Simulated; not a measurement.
# Cu4Zn2Si2S8, a composed functional: a self-consistent calculation at fixed positions

Program: an electronic-structure code (development build), plane waves with its own PAW datasets. The cell is a slab in vacuum. It was generated, and needn't be a real material.

## Input

Lengths are in Å, energies in eV and positions fractional. Keys for the starting density, mixing and convergence are left out.

```yaml
crystal:
  lattice:
    - [8.820432, 0.0, 0.0]
    - [-0.14117, 7.06537, 0.0]
    - [0.0, 0.0, 20.71013048]
  atoms:
    - { symbol: Cu, position: [0.816313, 0.261188, 0.5558956] }
    - { symbol: Cu, position: [0.431075, 0.222988, 0.58957284] }
    - { symbol: Cu, position: [0.833298, 0.758168, 0.54871631] }
    - { symbol: Cu, position: [0.40906, 0.703632, 0.58882127] }
    - { symbol: Zn, position: [0.183551, 0.012832, 0.49129389] }
    - { symbol: Zn, position: [0.542672, 0.495112, 0.43751027] }
    - { symbol: Si, position: [0.57056, 0.010137, 0.44059709] }
    - { symbol: Si, position: [0.173016, 0.494914, 0.47925636] }
    - { symbol: S, position: [0.957522, 0.997795, 0.56198869] }
    - { symbol: S, position: [0.372689, 0.494044, 0.51271092] }
    - { symbol: S, position: [0.408112, 0.983383, 0.51636808] }
    - { symbol: S, position: [0.973981, 0.473388, 0.53923731] }
    - { symbol: S, position: [0.132343, 0.274595, 0.41042716] }
    - { symbol: S, position: [0.712891, 0.216386, 0.45086378] }
    - { symbol: S, position: [0.120684, 0.739601, 0.42003408] }
    - { symbol: S, position: [0.699152, 0.758277, 0.45649847] }
kpoints:
  mp_grid: { grid: [2, 3, 1], shift: [0.0, 0.0, 0.0] }
magnetization:
  spin_polarized: false
scf:
  occupations: { method: fermi_dirac }
  lower_state_search: "off"
hamiltonian:
  pseudopotentials: { kind: paw }
  xc: { exchange: r2scan, correlation: pbe }
efield:
  axis: 3
  dipole_correction: true
  amplitude: 0.113
basis:
  ecutwfc: 500
```

## Result

- Free energy: -41695.3456 eV per cell, -2605.9591 eV per atom (its zero depends on the PAW datasets)
- Energy extrapolated to zero smearing: -41695.2530 eV per cell
- Valence electrons: 156
- k-points at the start of the run: 4
- Spin: not polarised

Electrons near each atom are the smooth valence density's integral over a sphere (radii in Å: Cu 1.40, Zn 1.40, Si 1.40, S 1.32). The spheres may overlap, only waves up to 11 Å⁻¹ are summed, and the values aren't ionic charges.

| Atom | Electrons |
|---|---|
| Cu 1 | 18.70 |
| Cu 2 | 18.17 |
| Cu 3 | 18.77 |
| Cu 4 | 18.27 |
| Zn 5 | 11.45 |
| Zn 6 | 11.23 |
| Si 7 | 4.06 |
| Si 8 | 4.39 |
| S 9 | 5.53 |
| S 10 | 5.89 |
| S 11 | 5.72 |
| S 12 | 5.63 |
| S 13 | 5.35 |
| S 14 | 5.59 |
| S 15 | 5.34 |
| S 16 | 5.49 |

Long-wave Fourier components of the smooth valence density, as its integral over the cell times exp(-iG·r), in electrons:

| h k l | d, Å | Re | Im |
|---|---|---|---|
| 0 0 1 | 20.710 | -142 | 20.3 |
| 0 0 2 | 10.355 | 106 | -35.5 |
| 1 0 0 | 8.819 | -15.6 | 4.12 |
| 1 0 1 | 8.114 | 10.4 | -12.7 |
| 1 0 -1 | 8.114 | 13.9 | 1.95 |
| 0 1 0 | 7.065 | -1.95 | -2.23 |
| 0 0 3 | 6.903 | -57.1 | 42.2 |
| 1 0 2 | 6.714 | 1.22 | 18.3 |
| 1 0 -2 | 6.714 | -7.25 | -2.06 |
| 0 1 1 | 6.687 | 1.79 | 4.23 |
| 0 1 -1 | 6.687 | 0.53 | -1.08 |
| 0 1 2 | 5.836 | -0.08 | -4.57 |
| 0 1 -2 | 5.836 | 2.19 | 4.81 |
| 1 -1 0 | 5.569 | 8.44 | -6.60 |

This state isn't known to be the ground state.
